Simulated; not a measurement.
# Dy2Cl2O4H4, PBE: a self-consistent calculation at fixed positions

Program: an electronic-structure code (development build), plane waves with its own PAW datasets. The cell is strained, with displaced atoms. It was generated, and needn't be a real material.

## Input

Lengths are in Å, energies in eV and positions fractional. Keys for the starting density, mixing and convergence are left out.

```yaml
crystal:
  lattice:
    - [6.326074, 0.073909, -0.126061]
    - [0.043503, 3.668425, 0.045749]
    - [-2.219404, 0.054516, 6.460682]
  atoms:
    - { symbol: Dy, position: [0.281431, 0.25723, 0.116519] }
    - { symbol: Dy, position: [0.695939, 0.753771, 0.871415] }
    - { symbol: Cl, position: [0.229615, 0.739493, 0.428642] }
    - { symbol: Cl, position: [0.761882, 0.254022, 0.564922] }
    - { symbol: O, position: [0.098984, 0.748996, 0.9102] }
    - { symbol: O, position: [0.892106, 0.255206, 0.088503] }
    - { symbol: H, position: [0.121125, 0.751674, 0.767876] }
    - { symbol: H, position: [0.872116, 0.258148, 0.225992] }
    - { symbol: O, position: [0.550437, 0.746139, 0.158388] }
    - { symbol: O, position: [0.451307, 0.246082, 0.844295] }
    - { symbol: H, position: [0.667488, 0.747469, 0.297438] }
    - { symbol: H, position: [0.335384, 0.236855, 0.700002] }
kpoints:
  mp_grid: { grid: [3, 5, 3], shift: [0.5, 0.0, 0.5] }
magnetization:
  spin_polarized: false
scf:
  occupations: { method: fermi_dirac }
  lower_state_search: "off"
hamiltonian:
  pseudopotentials: { kind: paw }
  xc: pbe
basis:
  ecutwfc: 420
```

## Result

- Free energy: -25708.2389 eV per cell, -2142.3532 eV per atom (its zero depends on the PAW datasets)
- Energy extrapolated to zero smearing: -25707.4357 eV per cell
- Valence electrons: 82
- k-points at the start of the run: 23
- Spin: not polarised

Electrons near each atom are the smooth valence density's integral over a sphere (radii in Å: Dy 1.40, Cl 1.28, O 0.95, H 0.66). The spheres may overlap, only waves up to 11 Å⁻¹ are summed, and the values aren't ionic charges.

| Atom | Electrons |
|---|---|
| Dy 1 | 17.75 |
| Dy 2 | 17.75 |
| Cl 3 | 6.22 |
| Cl 4 | 6.22 |
| O 5 | 5.80 |
| O 6 | 5.83 |
| H 7 | 0.90 |
| H 8 | 0.99 |
| O 9 | 5.82 |
| O 10 | 5.82 |
| H 11 | 1.01 |
| H 12 | 0.95 |

Long-wave Fourier components of the smooth valence density, as its integral over the cell times exp(-iG·r), in electrons:

| h k l | d, Å | Re | Im |
|---|---|---|---|
| 0 0 1 | 6.414 | 29.7 | 0.69 |
| 1 0 0 | 5.940 | -9.33 | -0.25 |
| 1 0 -1 | 5.377 | 13.0 | 0.63 |
| 1 0 1 | 3.760 | -19.9 | -2.51 |
| 0 1 0 | 3.667 | -0.90 | 0.00 |
| 1 0 -2 | 3.343 | 19.2 | -0.09 |
| 0 1 1 | 3.219 | -12.3 | 0.32 |
| 0 0 2 | 3.207 | 4.43 | 0.29 |
| 1 1 0 | 3.164 | -15.1 | -0.59 |
| 0 1 -1 | 3.149 | 12.0 | -1.73 |
| 2 0 -1 | 3.138 | -11.8 | -2.58 |
| 1 -1 0 | 3.078 | 14.5 | 2.18 |
| 1 1 -1 | 3.038 | -13.5 | 0.08 |
| 1 -1 -1 | 3.020 | 12.8 | 1.23 |

This state isn't known to be the ground state.
